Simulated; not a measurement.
# Sr4Cu2N6, BLYP: a self-consistent calculation at fixed positions

Program: an electronic-structure code (development build), plane waves with its own PAW datasets. The cell is a known structure type with other elements put in, at an estimated volume. It was generated, and needn't be a real material.

## Input

Lengths are in Å, energies in eV and positions fractional. Keys for the starting density, mixing and convergence are left out.

```yaml
crystal:
  lattice:
    - [5.68637732, 0.0, 0.0]
    - [2.55474778, 5.34078698, 0.0]
    - [2.47821747, 0.99520264, 6.0594233]
  atoms:
    - { symbol: Sr, position: [0.34312, 0.05436, 0.80488] }
    - { symbol: Sr, position: [0.65688, 0.94564, 0.19512] }
    - { symbol: Sr, position: [0.08398, 0.68416, 0.67076] }
    - { symbol: Sr, position: [0.91602, 0.31584, 0.32924] }
    - { symbol: Cu, position: [0.35986, 0.55818, 0.18368] }
    - { symbol: Cu, position: [0.64014, 0.44182, 0.81632] }
    - { symbol: "N", position: [0.129, 0.8568, 0.2391] }
    - { symbol: "N", position: [0.871, 0.1432, 0.7609] }
    - { symbol: "N", position: [0.309, 0.4133, 0.9924] }
    - { symbol: "N", position: [0.691, 0.5867, 0.0076] }
    - { symbol: "N", position: [0.3997, 0.3369, 0.4122] }
    - { symbol: "N", position: [0.6003, 0.6631, 0.5878] }
kpoints:
  mp_grid: { grid: [4, 4, 3], shift: [0.0, 0.0, 0.0] }
magnetization:
  spin_polarized: false
scf:
  occupations: { method: tetrahedron }
  lower_state_search: "off"
hamiltonian:
  pseudopotentials: { kind: paw }
  xc: blyp
basis:
  ecutwfc: 420
```

## Result

- Free energy: -29805.2101 eV per cell, -2483.7675 eV per atom (its zero depends on the PAW datasets)
- Valence electrons: 108
- k-points at the start of the run: 26
- Spin: not polarised

Electrons near each atom are the smooth valence density's integral over a sphere (radii in Å: Sr 1.40, Cu 1.40, N 1.02). The spheres may overlap, only waves up to 11 Å⁻¹ are summed, and the values aren't ionic charges.

| Atom | Electrons |
|---|---|
| Sr 1 | 8.13 |
| Sr 2 | 8.13 |
| Sr 3 | 8.16 |
| Sr 4 | 8.16 |
| Cu 5 | 20.45 |
| Cu 6 | 20.45 |
| N 7 | 4.81 |
| N 8 | 4.81 |
| N 9 | 4.82 |
| N 10 | 4.82 |
| N 11 | 4.85 |
| N 12 | 4.85 |

Long-wave Fourier components of the smooth valence density, as its integral over the cell times exp(-iG·r), in electrons:

| h k l | d, Å | Re | Im |
|---|---|---|---|
| 0 0 1 | 6.059 | 13.8 | 0.00 |
| 0 1 0 | 5.270 | -30.7 | 0.00 |
| 1 0 0 | 4.916 | -21.2 | 0.00 |
| 1 1 1 | 4.595 | 22.6 | 0.00 |
| 1 0 1 | 4.498 | -28.7 | 0.00 |
| 1 1 0 | 4.497 | 25.9 | 0.00 |
| 0 1 1 | 4.340 | -1.41 | 0.00 |
| 0 1 -1 | 3.691 | -16.1 | 0.00 |
| 1 0 -1 | 3.375 | 4.55 | 0.00 |
| 1 1 2 | 3.166 | -4.78 | 0.00 |
| 1 -1 0 | 3.082 | 10.4 | 0.00 |
| 1 1 -1 | 3.071 | -7.32 | 0.00 |
| 0 0 2 | 3.030 | -28.6 | 0.00 |
| 1 0 2 | 2.989 | -9.75 | 0.00 |

This state isn't known to be the ground state.
